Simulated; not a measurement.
# Gd4Pr2, a composed functional +U: a self-consistent calculation at fixed positions

Program: an electronic-structure code (development build), plane waves with its own PAW datasets. The cell is a known structure type with other elements put in, at an estimated volume. It was generated, and needn't be a real material.

## Input

Lengths are in Å, energies in eV and positions fractional. Keys for the starting density, mixing and convergence are left out.

```yaml
crystal:
  lattice:
    - [0.0, 4.434247, 4.434247]
    - [4.434247, 0.0, 4.434247]
    - [4.434247, 4.434247, 0.0]
  atoms:
    - { symbol: Gd, position: [0.625, 0.625, 0.625] }
    - { symbol: Gd, position: [0.125, 0.625, 0.625] }
    - { symbol: Gd, position: [0.625, 0.625, 0.125] }
    - { symbol: Gd, position: [0.625, 0.125, 0.625] }
    - { symbol: Pr, position: [0.0, 0.0, 0.0] }
    - { symbol: Pr, position: [0.25, 0.25, 0.25] }
kpoints:
  mp_grid: { grid: [4, 4, 4], shift: [0.0, 0.0, 0.0] }
magnetization:
  spin_polarized: false
scf:
  occupations: { method: fermi_dirac }
hamiltonian:
  pseudopotentials: { kind: paw }
  xc: { exchange: { rpbe: 0.67, b88: 0.33 }, correlation: pbe }
  hubbard:
    projectors: all-electron-ortho-atomic
    sites:
      - { species: Gd, l: f, u_eff: 4.17 }
      - { species: Pr, l: f, u_eff: 5.14 }
basis:
  ecutwfc: 420
```

## Result

- Free energy: -51257.6076 eV per cell, -8542.9346 eV per atom (its zero depends on the PAW datasets)
- Energy extrapolated to zero smearing: -51257.4277 eV per cell
- Valence electrons: 98
- k-points at the start of the run: 36 (the crystal's symmetry wasn't imposed)
- Spin: not polarised

Electrons near each atom are the smooth valence density's integral over a sphere (radii in Å: Gd 1.40, Pr 1.40). The spheres may overlap, only waves up to 11 Å⁻¹ are summed, and the values aren't ionic charges.

| Atom | Electrons |
|---|---|
| Gd 1 | 16.14 |
| Gd 2 | 16.14 |
| Gd 3 | 16.14 |
| Gd 4 | 16.14 |
| Pr 5 | 10.43 |
| Pr 6 | 10.43 |

Eigenvalues of the Hubbard occupation matrices (for one spin):

- Gd 1 4f: 0.00 0.00 0.00 0.96 0.96 0.96 0.97
- Gd 2 4f: 0.00 0.00 0.00 0.96 0.96 0.96 0.97
- Gd 3 4f: 0.00 0.00 0.00 0.96 0.96 0.96 0.97
- Gd 4 4f: 0.00 0.00 0.00 0.96 0.96 0.96 0.97
- Pr 5 4f: 0.00 0.00 0.00 0.01 0.01 0.01 0.99
- Pr 6 4f: 0.00 0.00 0.00 0.01 0.01 0.01 0.99

Long-wave Fourier components of the smooth valence density, as its integral over the cell times exp(-iG·r), in electrons:

| h k l | d, Å | Re | Im |
|---|---|---|---|
| 0 0 1 | 5.120 | -11.2 | 11.2 |
| 0 1 0 | 5.120 | -11.2 | 11.2 |
| 1 0 0 | 5.120 | -11.2 | 11.2 |
| 1 1 1 | 5.120 | -11.2 | -11.2 |
| 1 2 1 | 3.135 | 11.9 | 0.00 |
| 2 1 1 | 3.135 | 11.8 | 0.00 |
| 0 1 -1 | 3.135 | 11.9 | 0.00 |
| 1 0 -1 | 3.135 | 11.9 | 0.00 |
| 1 1 2 | 3.135 | 11.8 | 0.00 |
| 1 -1 0 | 3.135 | 11.8 | 0.00 |
| 0 1 2 | 2.674 | 18.0 | 18.0 |
| 0 2 1 | 2.674 | 18.0 | 18.0 |
| 1 0 2 | 2.674 | 18.1 | 18.0 |
| 1 1 -1 | 2.674 | 18.0 | -18.1 |

This state isn't known to be the ground state.
